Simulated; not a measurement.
# Ca2W2Si2O10, r2SCAN: a self-consistent calculation at fixed positions

Program: an electronic-structure code (development build), plane waves with its own PAW datasets. The cell is a known structure type with other elements put in, at an estimated volume. It was generated, and needn't be a real material.

## Input

Lengths are in Å, energies in eV and positions fractional. Keys for the starting density, mixing and convergence are left out.

```yaml
crystal:
  lattice:
    - [-7.151133, 0.0, 0.0]
    - [-1.33601, -4.417293, 3.046401]
    - [-1.33601, 4.417293, 3.046401]
  atoms:
    - { symbol: Ca, position: [0.75, 0.8313, 0.6687] }
    - { symbol: Ca, position: [0.25, 0.1687, 0.3313] }
    - { symbol: W, position: [0.5, 0.5, 0.0] }
    - { symbol: W, position: [0.0, 0.5, 0.0] }
    - { symbol: Si, position: [0.25, 0.817, 0.683] }
    - { symbol: Si, position: [0.75, 0.183, 0.317] }
    - { symbol: O, position: [0.25, 0.4288, 0.0712] }
    - { symbol: O, position: [0.75, 0.5712, 0.9288] }
    - { symbol: O, position: [0.0898, 0.118, 0.7512] }
    - { symbol: O, position: [0.4102, 0.7488, 0.382] }
    - { symbol: O, position: [0.9102, 0.882, 0.2488] }
    - { symbol: O, position: [0.5898, 0.2512, 0.618] }
    - { symbol: O, position: [0.6184, 0.1874, 0.108] }
    - { symbol: O, position: [0.8816, 0.392, 0.3126] }
    - { symbol: O, position: [0.3816, 0.8126, 0.892] }
    - { symbol: O, position: [0.1184, 0.608, 0.6874] }
kpoints:
  mp_grid: { grid: [3, 4, 4], shift: [0.0, 0.5, 0.5] }
magnetization:
  spin_polarized: false
scf:
  occupations: { method: fermi_dirac }
  lower_state_search: "off"
hamiltonian:
  pseudopotentials: { kind: paw }
  xc: r2scan
basis:
  ecutwfc: 500
```

## Result

- Free energy: -31418.4504 eV per cell, -1963.6531 eV per atom (its zero depends on the PAW datasets)
- Energy extrapolated to zero smearing: -31418.2984 eV per cell
- Valence electrons: 116
- k-points at the start of the run: 16
- Spin: not polarised

Electrons near each atom are the smooth valence density's integral over a sphere (radii in Å: Ca 1.40, W 1.40, Si 1.40, O 0.95). The spheres may overlap, only waves up to 11 Å⁻¹ are summed, and the values aren't ionic charges.

| Atom | Electrons |
|---|---|
| Ca 1 | 8.46 |
| Ca 2 | 8.46 |
| W 3 | 13.22 |
| W 4 | 13.22 |
| Si 5 | 6.75 |
| Si 6 | 6.75 |
| O 7 | 5.91 |
| O 8 | 5.91 |
| O 9 | 5.89 |
| O 10 | 5.89 |
| O 11 | 5.89 |
| O 12 | 5.89 |
| O 13 | 5.89 |
| O 14 | 5.89 |
| O 15 | 5.89 |
| O 16 | 5.89 |

Long-wave Fourier components of the smooth valence density, as its integral over the cell times exp(-iG·r), in electrons:

| h k l | d, Å | Re | Im |
|---|---|---|---|
| 0 1 0 | 5.016 | -18.1 | 0.00 |
| 0 0 1 | 5.016 | 18.1 | 0.00 |
| 1 0 1 | 4.826 | -2.99 | 0.00 |
| 1 1 0 | 4.826 | -2.99 | 0.00 |
| 0 1 -1 | 4.417 | -12.0 | 0.00 |
| 1 1 -1 | 3.662 | -0.46 | 0.00 |
| 1 -1 1 | 3.662 | 0.46 | 0.00 |
| 1 0 -1 | 3.467 | -1.48 | 0.00 |
| 1 -1 0 | 3.467 | -1.48 | 0.00 |
| 2 0 1 | 3.284 | 28.8 | 0.00 |
| 2 1 0 | 3.284 | -28.8 | 0.00 |
| 2 0 0 | 3.275 | 1.76 | 0.00 |
| 0 1 1 | 3.046 | -29.7 | 0.00 |
| 2 1 1 | 2.881 | 7.04 | 0.00 |

This state isn't known to be the ground state.
